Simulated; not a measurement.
# Se4Pr2Rb2, r2SCAN: a self-consistent calculation at fixed positions

Program: an electronic-structure code (development build), plane waves with its own PAW datasets. The cell is strained, with displaced atoms. It was generated, and needn't be a real material.

## Input

Lengths are in Å, energies in eV and positions fractional. Keys for the starting density, mixing and convergence are left out.

```yaml
crystal:
  lattice:
    - [6.588804, 3.769194, 0.031037]
    - [-2.190845, 3.759801, 0.007457]
    - [2.217627, 1.28433, 7.943117]
  atoms:
    - { symbol: Se, position: [0.277137, 0.536961, 0.715647] }
    - { symbol: Se, position: [0.741817, 0.915263, 0.717492] }
    - { symbol: Se, position: [0.203495, 0.037655, 0.285381] }
    - { symbol: Se, position: [0.696355, 0.442763, 0.297908] }
    - { symbol: Pr, position: [0.012713, 0.504407, 0.490253] }
    - { symbol: Pr, position: [0.484513, 0.056307, 0.480324] }
    - { symbol: Rb, position: [0.984533, 0.900276, 0.000114] }
    - { symbol: Rb, position: [0.476066, 0.547188, 0.026775] }
kpoints:
  mp_grid: { grid: [3, 4, 3], shift: [0.0, 0.0, 0.0] }
magnetization:
  spin_polarized: false
scf:
  occupations: { method: gaussian, width: 0.0162 }
  lower_state_search: standard
hamiltonian:
  pseudopotentials: { kind: paw }
  xc: r2scan
basis:
  ecutwfc: 500
```

## Result

- Free energy: -42376.9360 eV per cell, -5297.1170 eV per atom (its zero depends on the PAW datasets)
- Energy extrapolated to zero smearing: -42376.9356 eV per cell
- Valence electrons: 108
- k-points at the start of the run: 19
- Spin: not polarised

Electrons near each atom are the smooth valence density's integral over a sphere (radii in Å: Se 1.40, Pr 1.40, Rb 1.40). The spheres may overlap, only waves up to 11 Å⁻¹ are summed, and the values aren't ionic charges.

| Atom | Electrons |
|---|---|
| Se 1 | 15.09 |
| Se 2 | 15.04 |
| Se 3 | 15.19 |
| Se 4 | 15.25 |
| Pr 5 | 10.32 |
| Pr 6 | 10.45 |
| Rb 7 | 7.48 |
| Rb 8 | 7.50 |

Long-wave Fourier components of the smooth valence density, as its integral over the cell times exp(-iG·r), in electrons:

| h k l | d, Å | Re | Im |
|---|---|---|---|
| 0 0 1 | 7.933 | -20.9 | -2.85 |
| 1 0 0 | 7.214 | -3.92 | -2.30 |
| 1 0 1 | 6.423 | 0.19 | -0.24 |
| 1 0 -1 | 4.664 | 2.16 | 1.29 |
| 0 1 0 | 4.351 | -2.36 | 4.57 |
| 1 0 2 | 4.047 | 1.48 | 0.44 |
| 0 0 2 | 3.966 | -19.7 | 3.29 |
| 0 1 1 | 3.821 | -15.3 | 5.54 |
| 0 1 -1 | 3.809 | 17.3 | 8.67 |
| 2 0 1 | 3.753 | -10.4 | -0.80 |
| 1 -1 0 | 3.740 | 6.73 | -2.94 |
| 1 1 0 | 3.712 | 1.87 | 5.26 |
| 1 -1 1 | 3.611 | -24.6 | 2.90 |
| 2 0 0 | 3.607 | -19.8 | -8.81 |

This state isn't known to be the ground state.
